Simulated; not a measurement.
# BiIr3, r2SCAN with spin-orbit coupling: a self-consistent calculation at fixed positions

Program: an electronic-structure code (development build), plane waves with its own PAW datasets. The cell is a known structure type with other elements put in, then strained and with its atoms displaced. It was generated, and needn't be a real material.

## Input

Lengths are in Å, energies in eV and positions fractional. Keys for the starting density, mixing and convergence are left out.

```yaml
crystal:
  lattice:
    - [3.927082, -0.030166, -0.092389]
    - [-0.030166, 3.840789, 0.013572]
    - [-0.092389, 0.013572, 3.858562]
  atoms:
    - { symbol: Bi, position: [0.069719, 0.954379, 0.9771] }
    - { symbol: Ir, position: [0.000598, 0.548447, 0.557717] }
    - { symbol: Ir, position: [0.476511, 0.036337, 0.444863] }
    - { symbol: Ir, position: [0.496158, 0.423079, 0.989859] }
kpoints:
  mp_grid: { grid: [5, 5, 5], shift: [0.0, 0.0, 0.0] }
magnetization:
  noncollinear: true
  spin_orbit: true
scf:
  occupations: { method: fermi_dirac }
hamiltonian:
  pseudopotentials: { kind: paw_fr }
  xc: r2scan
basis:
  ecutwfc: 500
```

## Result

- Free energy: -48142.5711 eV per cell, -12035.6428 eV per atom (its zero depends on the PAW datasets)
- Energy extrapolated to zero smearing: -48142.5411 eV per cell
- Valence electrons: 66
- k-points at the start of the run: 63
- Spin: spinor wavefunctions, with every site's spin moment under 0.01 μB

Electrons near each atom are the smooth valence density's integral over a sphere (radii in Å: Bi 1.40, Ir 1.40). The spheres may overlap, only waves up to 11 Å⁻¹ are summed, and the values aren't ionic charges.

| Atom | Electrons |
|---|---|
| Bi 1 | 13.87 |
| Ir 2 | 16.62 |
| Ir 3 | 16.69 |
| Ir 4 | 16.69 |

Long-wave Fourier components of the smooth valence density, as its integral over the cell times exp(-iG·r), in electrons:

| h k l | d, Å | Re | Im |
|---|---|---|---|
| 1 0 0 | 3.923 | -3.09 | -6.43 |
| 0 0 1 | 3.855 | -0.94 | 2.40 |
| 0 1 0 | 3.840 | -1.07 | -1.95 |
| 1 0 -1 | 2.817 | -2.82 | -8.88 |
| 1 -1 0 | 2.766 | -3.68 | -15.0 |
| 0 1 1 | 2.730 | -3.18 | -8.54 |
| 1 1 0 | 2.724 | -2.76 | 6.85 |
| 0 1 -1 | 2.712 | 0.16 | 2.76 |
| 1 0 1 | 2.687 | -2.70 | 4.68 |
| 1 -1 -1 | 2.289 | 22.5 | -3.11 |
| 1 1 -1 | 2.255 | 24.8 | -1.05 |
| 1 -1 1 | 2.208 | 22.4 | -1.38 |
| 1 1 1 | 2.196 | 22.4 | 1.17 |
| 2 0 0 | 1.962 | 18.9 | -1.38 |

This state isn't known to be the ground state.
